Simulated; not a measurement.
# Tl8Ca4, r2SCAN: a self-consistent calculation at fixed positions

Program: an electronic-structure code (development build), plane waves with its own PAW datasets. The cell is disordered. It was generated, and needn't be a real material.

## Input

Lengths are in Å, energies in eV and positions fractional. Keys for the starting density, mixing and convergence are left out.

```yaml
crystal:
  lattice:
    - [8.010411, 1.14228, 0.746705]
    - [0.405927, 6.334849, -0.022988]
    - [1.897387, -0.122423, 7.986339]
  atoms:
    - { symbol: Tl, position: [0.5824, 0.329692, 0.981687] }
    - { symbol: Tl, position: [0.37226, 0.608422, 0.320112] }
    - { symbol: Tl, position: [0.901189, 0.103405, 0.092736] }
    - { symbol: Tl, position: [0.900235, 0.382301, 0.669452] }
    - { symbol: Tl, position: [0.133647, 0.180957, 0.308252] }
    - { symbol: Tl, position: [0.519806, 0.489438, 0.645082] }
    - { symbol: Tl, position: [0.761754, 0.804112, 0.898921] }
    - { symbol: Tl, position: [0.368934, 0.990512, 0.942609] }
    - { symbol: Ca, position: [0.154388, 0.914111, 0.676321] }
    - { symbol: Ca, position: [0.51346, 0.099557, 0.382902] }
    - { symbol: Ca, position: [0.129181, 0.468125, 0.922144] }
    - { symbol: Ca, position: [0.841704, 0.636096, 0.337489] }
kpoints:
  mp_grid: { grid: [3, 3, 3], shift: [0.0, 0.0, 0.0] }
magnetization:
  spin_polarized: false
scf:
  occupations: { method: gaussian, width: 0.2014 }
  lower_state_search: "off"
hamiltonian:
  pseudopotentials: { kind: paw }
  xc: r2scan
basis:
  ecutwfc: 500
```

## Result

- Free energy: -98956.2340 eV per cell, -8246.3528 eV per atom (its zero depends on the PAW datasets)
- Energy extrapolated to zero smearing: -98956.1645 eV per cell
- Valence electrons: 144
- k-points at the start of the run: 14
- Spin: not polarised

Electrons near each atom are the smooth valence density's integral over a sphere (radii in Å: Tl 1.40, Ca 1.40). The spheres may overlap, only waves up to 11 Å⁻¹ are summed, and the values aren't ionic charges.

| Atom | Electrons |
|---|---|
| Tl 1 | 11.32 |
| Tl 2 | 11.27 |
| Tl 3 | 11.35 |
| Tl 4 | 11.35 |
| Tl 5 | 11.33 |
| Tl 6 | 11.33 |
| Tl 7 | 11.31 |
| Tl 8 | 11.30 |
| Ca 9 | 8.37 |
| Ca 10 | 8.35 |
| Ca 11 | 8.37 |
| Ca 12 | 8.32 |

Long-wave Fourier components of the smooth valence density, as its integral over the cell times exp(-iG·r), in electrons:

| h k l | d, Å | Re | Im |
|---|---|---|---|
| 0 0 1 | 7.771 | 12.4 | 2.58 |
| 1 0 0 | 7.531 | -3.08 | 1.28 |
| 1 0 1 | 6.570 | -5.68 | 7.75 |
| 0 1 0 | 6.199 | -4.65 | -12.6 |
| 1 1 0 | 5.389 | 4.77 | -12.8 |
| 0 1 -1 | 5.028 | 19.9 | 4.26 |
| 1 1 1 | 4.823 | -0.60 | 13.0 |
| 1 0 -1 | 4.703 | 7.43 | 7.54 |
| 0 1 1 | 4.683 | 8.62 | -12.2 |
| 1 -1 0 | 4.349 | 7.19 | -4.47 |
| 1 -1 1 | 4.249 | 11.9 | -3.01 |
| 1 1 -1 | 4.117 | -8.38 | 8.19 |
| 1 0 2 | 4.022 | -4.53 | -4.58 |
| 2 0 1 | 3.921 | -0.58 | -0.57 |

This state isn't known to be the ground state.
